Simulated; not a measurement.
# CuO5TeHf2, PBEsol: a self-consistent calculation at fixed positions

Program: an electronic-structure code (development build), plane waves with its own PAW datasets. The cell is a crystal's, with a point defect. It was generated, and needn't be a real material.

## Input

Lengths are in Å, energies in eV and positions fractional. Keys for the starting density, mixing and convergence are left out.

```yaml
crystal:
  lattice:
    - [0.013802, 5.056408, -0.011341]
    - [5.092296, 0.013802, 0.032166]
    - [2.528185, 2.543872, -3.909266]
  atoms:
    - { symbol: Cu, position: [0.992909, 0.970927, 0.99858] }
    - { symbol: O, position: [0.279301, 0.28128, 0.960682] }
    - { symbol: O, position: [0.251149, 0.748122, 0.030576] }
    - { symbol: O, position: [0.758982, 0.747985, 0.977042] }
    - { symbol: O, position: [0.739085, 0.240491, 0.011693] }
    - { symbol: Te, position: [0.504561, 0.499058, 0.985583] }
    - { symbol: O, position: [0.275799, 0.302608, 0.420616] }
    - { symbol: Hf, position: [0.751935, 0.241454, 0.481971] }
    - { symbol: Hf, position: [0.262334, 0.776457, 0.476431] }
kpoints:
  mp_grid: { grid: [4, 4, 5], shift: [0.5, 0.5, 0.5] }
magnetization:
  spin_polarized: false
scf:
  occupations: { method: fermi_dirac, width: 0.0147 }
  lower_state_search: "off"
hamiltonian:
  pseudopotentials: { kind: paw }
  xc: pbesol
basis:
  ecutwfc: 420
```

## Result

- Free energy: -47479.1496 eV per cell, -5275.4611 eV per atom (its zero depends on the PAW datasets)
- Energy extrapolated to zero smearing: -47479.1469 eV per cell
- Valence electrons: 117
- k-points at the start of the run: 40
- Spin: not polarised

Electrons near each atom are the smooth valence density's integral over a sphere (radii in Å: Cu 1.40, O 0.95, Te 1.40, Hf 1.40). The spheres may overlap, only waves up to 11 Å⁻¹ are summed, and the values aren't ionic charges.

| Atom | Electrons |
|---|---|
| Cu 1 | 20.31 |
| O 2 | 5.96 |
| O 3 | 5.93 |
| O 4 | 5.97 |
| O 5 | 5.91 |
| Te 6 | 17.38 |
| O 7 | 5.94 |
| Hf 8 | 23.78 |
| Hf 9 | 23.77 |

Long-wave Fourier components of the smooth valence density, as its integral over the cell times exp(-iG·r), in electrons:

| h k l | d, Å | Re | Im |
|---|---|---|---|
| 0 1 0 | 4.295 | 6.52 | -1.88 |
| 1 0 1 | 4.258 | 2.50 | 4.93 |
| 0 1 1 | 4.246 | 0.05 | 6.44 |
| 1 0 0 | 4.240 | 1.46 | -3.68 |
| 0 0 1 | 3.919 | 2.59 | -5.82 |
| 1 1 1 | 3.598 | -7.28 | 2.77 |
| 1 -1 0 | 3.578 | -7.24 | -2.36 |
| 1 -1 1 | 2.659 | 50.0 | 3.19 |
| 1 1 0 | 2.658 | 49.6 | 3.80 |
| 1 1 2 | 2.643 | 48.7 | 4.73 |
| 1 -1 -1 | 2.627 | 48.9 | -8.37 |
| 0 2 1 | 2.546 | 38.7 | 5.97 |
| 2 0 1 | 2.528 | 39.9 | 4.44 |
| 0 1 -1 | 2.337 | 3.04 | 6.13 |

This state isn't known to be the ground state.
